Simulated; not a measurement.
# Li2Pt2Ga3Si, PBE: a self-consistent calculation at fixed positions

Program: an electronic-structure code (development build), plane waves with its own PAW datasets. The cell is a crystal's, with a point defect. It was generated, and needn't be a real material.

## Input

Lengths are in Å, energies in eV and positions fractional. Keys for the starting density, mixing and convergence are left out.

```yaml
crystal:
  lattice:
    - [-3.09405, 0.009965, 3.051051]
    - [3.116055, 0.001382, 3.073056]
    - [-0.008583, 6.109732, 0.011347]
  atoms:
    - { symbol: Li, position: [0.049555, 0.066238, 0.968313] }
    - { symbol: Li, position: [0.515892, 0.520532, 0.470671] }
    - { symbol: Pt, position: [0.048246, 0.034338, 0.493053] }
    - { symbol: Pt, position: [0.475488, 0.522955, 0.937811] }
    - { symbol: Ga, position: [0.970318, 0.544103, 0.22688] }
    - { symbol: Ga, position: [0.458503, 0.962512, 0.697344] }
    - { symbol: Si, position: [0.975461, 0.488508, 0.726437] }
    - { symbol: Ga, position: [0.564951, 0.037681, 0.241942] }
kpoints:
  mp_grid: { grid: [4, 4, 3], shift: [0.5, 0.0, 0.5] }
magnetization:
  spin_polarized: false
scf:
  occupations: { method: fermi_dirac, width: 0.0108 }
  lower_state_search: "off"
hamiltonian:
  pseudopotentials: { kind: paw }
  xc: pbe
basis:
  ecutwfc: 420
```

## Result

- Free energy: -37443.3209 eV per cell, -4680.4151 eV per atom (its zero depends on the PAW datasets)
- Energy extrapolated to zero smearing: -37443.3201 eV per cell
- Valence electrons: 85
- k-points at the start of the run: 24
- Spin: not polarised

Electrons near each atom are the smooth valence density's integral over a sphere (radii in Å: Li 1.40, Pt 1.40, Ga 1.40, Si 1.40). The spheres may overlap, only waves up to 11 Å⁻¹ are summed, and the values aren't ionic charges.

| Atom | Electrons |
|---|---|
| Li 1 | 3.05 |
| Li 2 | 3.12 |
| Pt 3 | 17.27 |
| Pt 4 | 17.09 |
| Ga 5 | 12.04 |
| Ga 6 | 12.55 |
| Si 7 | 3.46 |
| Ga 8 | 12.07 |

Long-wave Fourier components of the smooth valence density, as its integral over the cell times exp(-iG·r), in electrons:

| h k l | d, Å | Re | Im |
|---|---|---|---|
| 0 0 1 | 6.110 | -3.12 | -3.91 |
| 0 1 0 | 4.376 | 7.98 | 1.12 |
| 1 0 0 | 4.345 | -8.08 | -3.06 |
| 0 1 1 | 3.559 | -25.9 | 5.64 |
| 0 1 -1 | 3.557 | -21.3 | -0.03 |
| 1 0 1 | 3.549 | -6.91 | -10.1 |
| 1 0 -1 | 3.533 | -24.1 | 14.8 |
| 1 -1 0 | 3.105 | -2.08 | -0.32 |
| 1 1 0 | 3.062 | -1.74 | -5.41 |
| 0 0 2 | 3.055 | -3.88 | 0.63 |
| 1 -1 1 | 2.771 | -3.08 | 13.9 |
| 1 -1 -1 | 2.765 | 3.51 | -7.13 |
| 1 1 1 | 2.741 | 11.1 | 16.8 |
| 1 1 -1 | 2.733 | -8.80 | -4.86 |

This state isn't known to be the ground state.
